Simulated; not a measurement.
# Ba2FeBrO2, a composed functional: a self-consistent calculation at fixed positions

Program: an electronic-structure code (development build), plane waves with its own PAW datasets. The cell is a known structure type with other elements put in, at an estimated volume. It was generated, and needn't be a real material.

## Input

Lengths are in Å, energies in eV and positions fractional. Keys for the starting density, mixing and convergence are left out.

```yaml
crystal:
  lattice:
    - [4.248451, 0.0, 0.0]
    - [-2.1242255, 3.67927139, 0.0]
    - [-2.1242255, 1.22642347, 9.73110539]
  atoms:
    - { symbol: Ba, position: [0.7475, 0.2525, 0.2425] }
    - { symbol: Ba, position: [0.2525, 0.7475, 0.7575] }
    - { symbol: Fe, position: [0.5, 0.5, 0.5] }
    - { symbol: Br, position: [0.0, 0.0, 0.0] }
    - { symbol: O, position: [0.439, 0.561, 0.317] }
    - { symbol: O, position: [0.561, 0.439, 0.683] }
kpoints:
  mp_grid: { grid: [5, 5, 2], shift: [0.0, 0.0, 0.5] }
magnetization:
  spin_polarized: false
scf:
  occupations: { method: fermi_dirac, width: 0.0105 }
  lower_state_search: "off"
hamiltonian:
  pseudopotentials: { kind: paw }
  xc:
    exchange: { pbe: { weight: 1.0, kappa: 0.789, mu: 0.1858 } }
    correlation: pbesol
basis:
  ecutwfc: 420
```

## Result

- Free energy: -20234.6088 eV per cell, -3372.4348 eV per atom (its zero depends on the PAW datasets)
- Energy extrapolated to zero smearing: -20234.6019 eV per cell
- Valence electrons: 55
- k-points at the start of the run: 15
- Spin: not polarised

Electrons near each atom are the smooth valence density's integral over a sphere (radii in Å: Ba 1.40, Fe 1.40, Br 1.40, O 0.95). The spheres may overlap, only waves up to 11 Å⁻¹ are summed, and the values aren't ionic charges.

| Atom | Electrons |
|---|---|
| Ba 1 | 7.42 |
| Ba 2 | 7.42 |
| Fe 3 | 16.26 |
| Br 4 | 6.13 |
| O 5 | 5.67 |
| O 6 | 5.67 |

Long-wave Fourier components of the smooth valence density, as its integral over the cell times exp(-iG·r), in electrons:

| h k l | d, Å | Re | Im |
|---|---|---|---|
| 0 0 1 | 9.731 | -13.0 | 0.00 |
| 0 0 2 | 4.866 | -0.83 | 0.00 |
| 0 1 0 | 3.650 | -18.1 | 0.00 |
| 1 0 0 | 3.650 | -18.1 | 0.00 |
| 1 -1 -1 | 3.650 | -18.1 | 0.00 |
| 0 1 1 | 3.568 | 14.2 | 0.00 |
| 1 -1 0 | 3.568 | 14.2 | 0.00 |
| 1 0 -1 | 3.568 | 14.2 | 0.00 |
| 0 1 -1 | 3.285 | 23.7 | 0.00 |
| 1 0 1 | 3.285 | 23.7 | 0.00 |
| 1 -1 -2 | 3.285 | 23.7 | 0.00 |
| 0 0 3 | 3.244 | -0.90 | 0.00 |
| 0 1 2 | 3.113 | -5.87 | 0.00 |
| 1 0 -2 | 3.113 | -5.87 | 0.00 |

This state isn't known to be the ground state.
